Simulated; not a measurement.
# O6HfNa2H6, PBE: a self-consistent calculation at fixed positions

Program: an electronic-structure code (development build), plane waves with its own PAW datasets. The cell is a slab in vacuum. It was generated, and needn't be a real material.

## Input

Lengths are in Å, energies in eV and positions fractional. Keys for the starting density, mixing and convergence are left out.

```yaml
crystal:
  lattice:
    - [5.691315, 0.0, 0.0]
    - [2.678821, -5.058823, 0.0]
    - [0.0, 0.0, 21.32827761]
  atoms:
    - { symbol: O, position: [0.330003, 0.907798, 0.41855586] }
    - { symbol: O, position: [0.141801, 0.856585, 0.57075998] }
    - { symbol: O, position: [0.711042, 0.426395, 0.47879586] }
    - { symbol: O, position: [0.018242, 0.442457, 0.60146805] }
    - { symbol: O, position: [0.20616, 0.50219, 0.44426612] }
    - { symbol: O, position: [0.642501, 0.915475, 0.53763673] }
    - { symbol: Hf, position: [0.50901, 0.516549, 0.39853195] }
    - { symbol: Na, position: [0.947833, 0.95653, 0.4715944] }
    - { symbol: Na, position: [0.399182, 0.391562, 0.54436282] }
    - { symbol: H, position: [0.433024, 0.993015, 0.4292294] }
    - { symbol: H, position: [0.248249, 0.9239, 0.5897809] }
    - { symbol: H, position: [0.795043, 0.520045, 0.49698041] }
    - { symbol: H, position: [0.927314, 0.341443, 0.5891863] }
    - { symbol: H, position: [0.10995, 0.424739, 0.42588555] }
    - { symbol: H, position: [0.544679, 0.824586, 0.51996266] }
kpoints:
  mp_grid: { grid: [4, 4, 1], shift: [0.0, 0.5, 0.0] }
magnetization:
  spin_polarized: false
scf:
  occupations: { method: gaussian, width: 0.013 }
hamiltonian:
  pseudopotentials: { kind: paw }
  xc: pbe
efield:
  axis: 3
  dipole_correction: true
  amplitude: -0.234
basis:
  ecutwfc: 420
```

## Result

- Free energy: -22191.9185 eV per cell, -1479.4612 eV per atom (its zero depends on the PAW datasets)
- Energy extrapolated to zero smearing: -22191.9172 eV per cell
- Valence electrons: 86
- k-points at the start of the run: 8
- Spin: not polarised

Electrons near each atom are the smooth valence density's integral over a sphere (radii in Å: O 0.95, Hf 1.40, Na 1.40, H 0.66). The spheres may overlap, only waves up to 11 Å⁻¹ are summed, and the values aren't ionic charges.

| Atom | Electrons |
|---|---|
| O 1 | 5.86 |
| O 2 | 5.70 |
| O 3 | 5.89 |
| O 4 | 5.59 |
| O 5 | 5.90 |
| O 6 | 5.66 |
| Hf 7 | 24.11 |
| Na 8 | 8.43 |
| Na 9 | 8.36 |
| H 10 | 1.09 |
| H 11 | 1.11 |
| H 12 | 1.07 |
| H 13 | 1.05 |
| H 14 | 1.13 |
| H 15 | 1.01 |

Long-wave Fourier components of the smooth valence density, as its integral over the cell times exp(-iG·r), in electrons:

| h k l | d, Å | Re | Im |
|---|---|---|---|
| 0 0 1 | 21.328 | -76.1 | -12.1 |
| 0 0 2 | 10.664 | 50.4 | 18.9 |
| 0 0 3 | 7.109 | -18.8 | -17.9 |
| 0 0 4 | 5.332 | -8.00 | 10.4 |
| 0 1 0 | 5.059 | -22.8 | 5.55 |
| 1 0 0 | 5.030 | -17.4 | -6.55 |
| 0 1 1 | 4.922 | 20.6 | 4.87 |
| 0 1 -1 | 4.922 | 15.4 | -14.6 |
| 1 0 1 | 4.895 | 14.2 | 20.2 |
| 1 0 -1 | 4.895 | 14.0 | -9.81 |
| 1 1 0 | 4.890 | 25.3 | 2.11 |
| 1 1 1 | 4.766 | -25.4 | -18.1 |
| 1 1 -1 | 4.766 | -17.8 | 11.5 |
| 0 1 2 | 4.571 | -10.2 | -12.5 |

This state isn't known to be the ground state.
